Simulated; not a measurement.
# Cs2Au2S2, r2SCAN: a self-consistent calculation at fixed positions

Program: an electronic-structure code (development build), plane waves with its own PAW datasets. The cell is a known structure type with other elements put in, at an estimated volume. It was generated, and needn't be a real material.

## Input

Lengths are in Å, energies in eV and positions fractional. Keys for the starting density, mixing and convergence are left out.

```yaml
crystal:
  lattice:
    - [3.377854, 4.130863, 0.0]
    - [3.377854, -4.130863, 0.0]
    - [0.0, 0.0, -6.711953]
  atoms:
    - { symbol: Cs, position: [0.3753, 0.6247, 0.75] }
    - { symbol: Cs, position: [0.6247, 0.3753, 0.25] }
    - { symbol: Au, position: [0.0, 0.0, 0.0] }
    - { symbol: Au, position: [0.0, 0.0, 0.5] }
    - { symbol: S, position: [0.8, 0.2, 0.75] }
    - { symbol: S, position: [0.2, 0.8, 0.25] }
kpoints:
  mp_grid: { grid: [4, 4, 3], shift: [0.5, 0.5, 0.5] }
magnetization:
  spin_polarized: false
scf:
  occupations: { method: methfessel_paxton, width: 0.0133 }
  lower_state_search: "off"
hamiltonian:
  pseudopotentials: { kind: paw }
  xc: r2scan
basis:
  ecutwfc: 500
```

## Result

- Free energy: -39515.8557 eV per cell, -6585.9759 eV per atom (its zero depends on the PAW datasets)
- Energy extrapolated to zero smearing: -39515.8557 eV per cell
- Valence electrons: 68
- k-points at the start of the run: 12
- Spin: not polarised

Electrons near each atom are the smooth valence density's integral over a sphere (radii in Å: Cs 1.40, Au 1.40, S 1.32). The spheres may overlap, only waves up to 11 Å⁻¹ are summed, and the values aren't ionic charges.

| Atom | Electrons |
|---|---|
| Cs 1 | 6.70 |
| Cs 2 | 6.70 |
| Au 3 | 17.93 |
| Au 4 | 17.93 |
| S 5 | 5.43 |
| S 6 | 5.43 |

Long-wave Fourier components of the smooth valence density, as its integral over the cell times exp(-iG·r), in electrons:

| h k l | d, Å | Re | Im |
|---|---|---|---|
| 0 1 0 | 5.230 | 26.5 | 0.00 |
| 1 0 0 | 5.230 | 26.5 | 0.00 |
| 1 -1 0 | 4.131 | 22.6 | 0.00 |
| 0 1 1 | 4.125 | 0.71 | 0.00 |
| 0 1 -1 | 4.125 | -0.71 | 0.00 |
| 1 0 1 | 4.125 | -0.71 | 0.00 |
| 1 0 -1 | 4.125 | 0.71 | 0.00 |
| 1 -1 1 | 3.518 | -11.7 | 0.00 |
| 1 -1 -1 | 3.518 | 11.7 | 0.00 |
| 1 1 0 | 3.378 | 39.2 | 0.00 |
| 0 0 2 | 3.356 | 11.9 | 0.00 |
| 0 1 2 | 2.825 | 24.6 | 0.00 |
| 0 1 -2 | 2.825 | 24.6 | 0.00 |
| 1 0 2 | 2.825 | 24.6 | 0.00 |

This state isn't known to be the ground state.
